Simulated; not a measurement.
# TlHgN3O6, PBE: a self-consistent calculation at fixed positions

Program: an electronic-structure code (development build), plane waves with its own PAW datasets. The cell is strained, with displaced atoms. It was generated, and needn't be a real material.

## Input

Lengths are in Å, energies in eV and positions fractional. Keys for the starting density, mixing and convergence are left out.

```yaml
crystal:
  lattice:
    - [5.210014, -0.057017, 0.001247]
    - [-0.057017, 5.37132, -0.024324]
    - [0.001247, -0.024324, 5.570582]
  atoms:
    - { symbol: Tl, position: [0.977097, 0.987877, 0.996396] }
    - { symbol: Hg, position: [0.489232, 0.489508, 0.516954] }
    - { symbol: "N", position: [0.977345, 0.505329, 0.503706] }
    - { symbol: "N", position: [0.499163, 0.007644, 0.508136] }
    - { symbol: "N", position: [0.503571, 0.523371, 0.001167] }
    - { symbol: O, position: [0.012721, 0.242837, 0.493468] }
    - { symbol: O, position: [0.995519, 0.750237, 0.501513] }
    - { symbol: O, position: [0.492812, 0.002626, 0.228539] }
    - { symbol: O, position: [0.491199, 0.010465, 0.754212] }
    - { symbol: O, position: [0.227925, 0.494096, 0.979812] }
    - { symbol: O, position: [0.758897, 0.517779, 0.969651] }
kpoints:
  mp_grid: { grid: [4, 4, 3], shift: [0.0, 0.5, 0.0] }
magnetization:
  spin_polarized: false
scf:
  occupations: { method: fermi_dirac }
  lower_state_search: "off"
hamiltonian:
  pseudopotentials: { kind: paw }
  xc: pbe
basis:
  ecutwfc: 420
```

## Result

- Free energy: -29789.7346 eV per cell, -2708.1577 eV per atom (its zero depends on the PAW datasets)
- Energy extrapolated to zero smearing: -29789.5418 eV per cell
- Valence electrons: 84
- k-points at the start of the run: 24
- Spin: not polarised

Electrons near each atom are the smooth valence density's integral over a sphere (radii in Å: Tl 1.40, Hg 1.40, N 1.02, O 0.95). The spheres may overlap, only waves up to 11 Å⁻¹ are summed, and the values aren't ionic charges.

| Atom | Electrons |
|---|---|
| Tl 1 | 11.10 |
| Hg 2 | 18.48 |
| N 3 | 5.24 |
| N 4 | 4.90 |
| N 5 | 5.12 |
| O 6 | 5.52 |
| O 7 | 5.69 |
| O 8 | 5.38 |
| O 9 | 5.61 |
| O 10 | 5.50 |
| O 11 | 5.65 |

Long-wave Fourier components of the smooth valence density, as its integral over the cell times exp(-iG·r), in electrons:

| h k l | d, Å | Re | Im |
|---|---|---|---|
| 0 0 1 | 5.570 | -10.1 | 3.84 |
| 0 1 0 | 5.370 | -10.5 | 0.17 |
| 1 0 0 | 5.209 | -10.0 | 0.21 |
| 0 1 -1 | 3.883 | 10.6 | 5.40 |
| 0 1 1 | 3.849 | 10.6 | -0.19 |
| 1 0 1 | 3.805 | 9.66 | 0.54 |
| 1 0 -1 | 3.804 | 10.1 | 3.22 |
| 1 -1 0 | 3.780 | 10.3 | -0.67 |
| 1 1 0 | 3.699 | 7.26 | 2.68 |
| 1 -1 1 | 3.137 | 2.99 | 2.88 |
| 1 -1 -1 | 3.119 | 1.38 | 0.53 |
| 1 1 -1 | 3.090 | 2.11 | -1.32 |
| 1 1 1 | 3.073 | 1.40 | 0.50 |
| 0 0 2 | 2.785 | 34.2 | -0.83 |

This state isn't known to be the ground state.
